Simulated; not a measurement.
# O8Nd4, LDA: a self-consistent calculation at fixed positions

Program: an electronic-structure code (development build), plane waves with its own PAW datasets. The system is an isolated atom, molecule or cluster in a periodic box.

## Input

Lengths are in Å, energies in eV and positions fractional. Keys for the starting density, mixing and convergence are left out.

```yaml
crystal:
  lattice:
    - [16.238601, 0.0, 0.0]
    - [0.0, 16.238601, 0.0]
    - [0.0, 0.0, 16.238601]
  atoms:
    - { symbol: O, position: [0.5, 0.5, 0.5] }
    - { symbol: Nd, position: [0.377883512, 0.5, 0.574117443] }
    - { symbol: Nd, position: [0.5, 0.377883512, 0.425882557] }
    - { symbol: Nd, position: [0.5, 0.622116488, 0.425882557] }
    - { symbol: O, position: [0.377883512, 0.377883512, 0.5] }
    - { symbol: Nd, position: [0.622116488, 0.5, 0.574117443] }
    - { symbol: O, position: [0.622116488, 0.622116488, 0.5] }
    - { symbol: O, position: [0.622116488, 0.377883512, 0.5] }
    - { symbol: O, position: [0.5, 0.255767023, 0.5] }
    - { symbol: O, position: [0.377883512, 0.622116488, 0.5] }
    - { symbol: O, position: [0.744232977, 0.5, 0.5] }
    - { symbol: O, position: [0.5, 0.744232977, 0.5] }
kpoints:
  mp_grid: { grid: [1, 1, 1], shift: [0.0, 0.0, 0.0] }
magnetization:
  spin_polarized: false
scf:
  occupations: { method: fermi_dirac }
  lower_state_search: "off"
hamiltonian:
  pseudopotentials: { kind: paw }
  xc: lda
basis:
  ecutwfc: 420
```

## Result

- Free energy: -33005.2132 eV per cell, -2750.4344 eV per atom (its zero depends on the PAW datasets)
- Energy extrapolated to zero smearing: -33004.1442 eV per cell
- Valence electrons: 104
- k-points at the start of the run: 1
- Spin: not polarised

Electrons near each atom are the smooth valence density's integral over a sphere (radii in Å: O 0.95, Nd 1.40). The spheres may overlap, only waves up to 11 Å⁻¹ are summed, and the values aren't ionic charges.

| Atom | Electrons |
|---|---|
| O 1 | 5.65 |
| Nd 2 | 11.58 |
| Nd 3 | 11.59 |
| Nd 4 | 11.59 |
| O 5 | 5.46 |
| Nd 6 | 11.59 |
| O 7 | 5.42 |
| O 8 | 5.42 |
| O 9 | 5.28 |
| O 10 | 5.46 |
| O 11 | 5.28 |
| O 12 | 5.28 |

Long-wave Fourier components of the smooth valence density, as its integral over the cell times exp(-iG·r), in electrons:

| h k l | d, Å | Re | Im |
|---|---|---|---|
| 0 0 1 | 16.239 | -96.8 | -0.03 |
| 0 1 0 | 16.239 | -75.3 | 0.00 |
| 1 0 0 | 16.239 | -81.5 | 6.29 |
| 0 1 1 | 11.482 | 69.4 | -2.99 |
| 0 1 -1 | 11.482 | 69.4 | 2.99 |
| 1 0 1 | 11.482 | 75.5 | -3.17 |
| 1 0 -1 | 11.482 | 75.5 | -9.24 |
| 1 1 0 | 11.482 | 55.7 | -6.24 |
| 1 -1 0 | 11.482 | 55.7 | -6.24 |
| 1 1 1 | 9.375 | -50.9 | 6.14 |
| 1 1 -1 | 9.375 | -51.0 | 6.15 |
| 1 -1 1 | 9.375 | -50.9 | 6.14 |
| 1 -1 -1 | 9.375 | -51.0 | 6.15 |
| 0 0 2 | 8.119 | 77.8 | 0.05 |

This state isn't known to be the ground state.
